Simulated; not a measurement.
# Rh4Sr2, r2SCAN: a self-consistent calculation at fixed positions

Program: an electronic-structure code (development build), plane waves with its own PAW datasets. The cell is a slab in vacuum. It was generated, and needn't be a real material.

## Input

Lengths are in Å, energies in eV and positions fractional. Keys for the starting density, mixing and convergence are left out.

```yaml
crystal:
  lattice:
    - [5.510784, 0.0, 0.0]
    - [0.225991, 7.728436, 0.0]
    - [0.0, 0.0, 12.952901]
  atoms:
    - { symbol: Rh, position: [0.406567, 0.744845, 0.03819] }
    - { symbol: Rh, position: [0.166435, 0.526302, 0.142706] }
    - { symbol: Rh, position: [0.867655, 0.742213, 0.050938] }
    - { symbol: Rh, position: [0.621505, 0.99562, 0.17784] }
    - { symbol: Sr, position: [0.155886, 0.12275, 0.045091] }
    - { symbol: Sr, position: [0.606051, 0.365277, 0.051645] }
kpoints:
  mp_grid: { grid: [3, 3, 1], shift: [0.0, 0.0, 0.0] }
magnetization:
  spin_polarized: false
scf:
  occupations: { method: gaussian, width: 0.0464 }
  lower_state_search: "off"
hamiltonian:
  pseudopotentials: { kind: paw }
  xc: r2scan
basis:
  ecutwfc: 500
```

## Result

- Free energy: -32762.4141 eV per cell, -5460.4024 eV per atom (its zero depends on the PAW datasets)
- Energy extrapolated to zero smearing: -32762.4092 eV per cell
- Valence electrons: 88
- k-points at the start of the run: 5
- Spin: not polarised

Electrons near each atom are the smooth valence density's integral over a sphere (radii in Å: Rh 1.40, Sr 1.40). The spheres may overlap, only waves up to 11 Å⁻¹ are summed, and the values aren't ionic charges.

| Atom | Electrons |
|---|---|
| Rh 1 | 16.03 |
| Rh 2 | 16.05 |
| Rh 3 | 15.98 |
| Rh 4 | 15.88 |
| Sr 5 | 8.02 |
| Sr 6 | 8.07 |

Long-wave Fourier components of the smooth valence density, as its integral over the cell times exp(-iG·r), in electrons:

| h k l | d, Å | Re | Im |
|---|---|---|---|
| 0 0 1 | 12.953 | 67.4 | -42.8 |
| 0 1 0 | 7.728 | -0.60 | 22.6 |
| 0 1 1 | 6.637 | 3.74 | 18.8 |
| 0 1 -1 | 6.637 | -10.6 | 21.9 |
| 0 0 2 | 6.476 | 26.4 | -52.8 |
| 1 0 0 | 5.508 | -7.31 | -1.40 |
| 1 0 1 | 5.069 | -3.62 | 1.69 |
| 1 0 -1 | 5.069 | -4.40 | -6.76 |
| 0 1 2 | 4.964 | 5.26 | 18.0 |
| 0 1 -2 | 4.964 | -17.6 | 11.7 |
| 1 1 0 | 4.549 | -12.4 | 14.4 |
| 1 -1 0 | 4.425 | -9.06 | 14.3 |
| 0 0 3 | 4.318 | 0.33 | -33.9 |
| 1 1 1 | 4.292 | 11.7 | 16.8 |

This state isn't known to be the ground state.
